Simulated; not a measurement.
# N8C6, PBE: a self-consistent calculation at fixed positions

Program: an electronic-structure code (development build), plane waves with its own PAW datasets. The cell is a known structure type with other elements put in, then strained and with its atoms displaced. It was generated, and needn't be a real material.

## Input

Lengths are in Å, energies in eV and positions fractional. Keys for the starting density, mixing and convergence are left out.

```yaml
crystal:
  lattice:
    - [-2.979356, 2.975982, 2.977454]
    - [2.975115, -2.97577, 2.973001]
    - [2.979161, 2.975575, -2.977242]
  atoms:
    - { symbol: "N", position: [0.563243, 0.554184, 0.553096] }
    - { symbol: "N", position: [0.445808, 0.512599, 0.003908] }
    - { symbol: "N", position: [0.478537, 0.97008, 0.929389] }
    - { symbol: "N", position: [0.993479, 0.444466, 0.491387] }
    - { symbol: "N", position: [0.933409, 0.491036, 0.011898] }
    - { symbol: "N", position: [0.046422, 0.044919, 0.047556] }
    - { symbol: "N", position: [0.014184, 0.960674, 0.489658] }
    - { symbol: "N", position: [0.504116, 0.993108, 0.416673] }
    - { symbol: C, position: [0.240589, 0.125753, 0.879453] }
    - { symbol: C, position: [0.863739, 0.241833, 0.120453] }
    - { symbol: C, position: [0.754737, 0.390471, 0.628502] }
    - { symbol: C, position: [0.613398, 0.73949, 0.356505] }
    - { symbol: C, position: [0.093621, 0.879875, 0.239338] }
    - { symbol: C, position: [0.377134, 0.64268, 0.764371] }
kpoints:
  mp_grid: { grid: [4, 4, 4], shift: [0.0, 0.0, 0.0] }
magnetization:
  spin_polarized: false
scf:
  occupations: { method: fermi_dirac }
  lower_state_search: "off"
hamiltonian:
  pseudopotentials: { kind: paw }
  xc: pbe
basis:
  ecutwfc: 420
```

## Result

- Free energy: -4559.7422 eV per cell, -325.6959 eV per atom (its zero depends on the PAW datasets)
- Energy extrapolated to zero smearing: -4559.7414 eV per cell
- Valence electrons: 64
- k-points at the start of the run: 36
- Spin: not polarised

Electrons near each atom are the smooth valence density's integral over a sphere (radii in Å: N 1.02, C 1.06). The spheres may overlap, only waves up to 11 Å⁻¹ are summed, and the values aren't ionic charges.

| Atom | Electrons |
|---|---|
| N 1 | 5.03 |
| N 2 | 5.11 |
| N 3 | 5.17 |
| N 4 | 5.02 |
| N 5 | 5.02 |
| N 6 | 5.14 |
| N 7 | 5.10 |
| N 8 | 4.93 |
| C 9 | 3.85 |
| C 10 | 4.01 |
| C 11 | 3.98 |
| C 12 | 4.07 |
| C 13 | 4.18 |
| C 14 | 4.19 |

Long-wave Fourier components of the smooth valence density, as its integral over the cell times exp(-iG·r), in electrons:

| h k l | d, Å | Re | Im |
|---|---|---|---|
| 1 0 -1 | 4.212 | -1.03 | -0.07 |
| 1 -1 0 | 4.210 | 0.36 | 0.37 |
| 0 0 1 | 4.209 | 0.88 | -1.24 |
| 1 0 0 | 4.208 | 0.29 | 0.50 |
| 0 1 -1 | 4.208 | 0.65 | 1.33 |
| 0 1 0 | 4.206 | 0.20 | 1.22 |
| 1 -1 -1 | 2.977 | -0.18 | 0.88 |
| 1 -1 1 | 2.976 | 0.08 | 0.42 |
| 1 1 -1 | 2.975 | -0.33 | -0.56 |
| 2 -1 -1 | 2.432 | -0.08 | -7.78 |
| 1 0 -2 | 2.431 | -1.12 | 8.04 |
| 2 0 -1 | 2.431 | 1.53 | 10.6 |
| 1 1 -2 | 2.431 | -0.61 | 6.39 |
| 2 -1 0 | 2.430 | -0.48 | -8.77 |

This state isn't known to be the ground state.
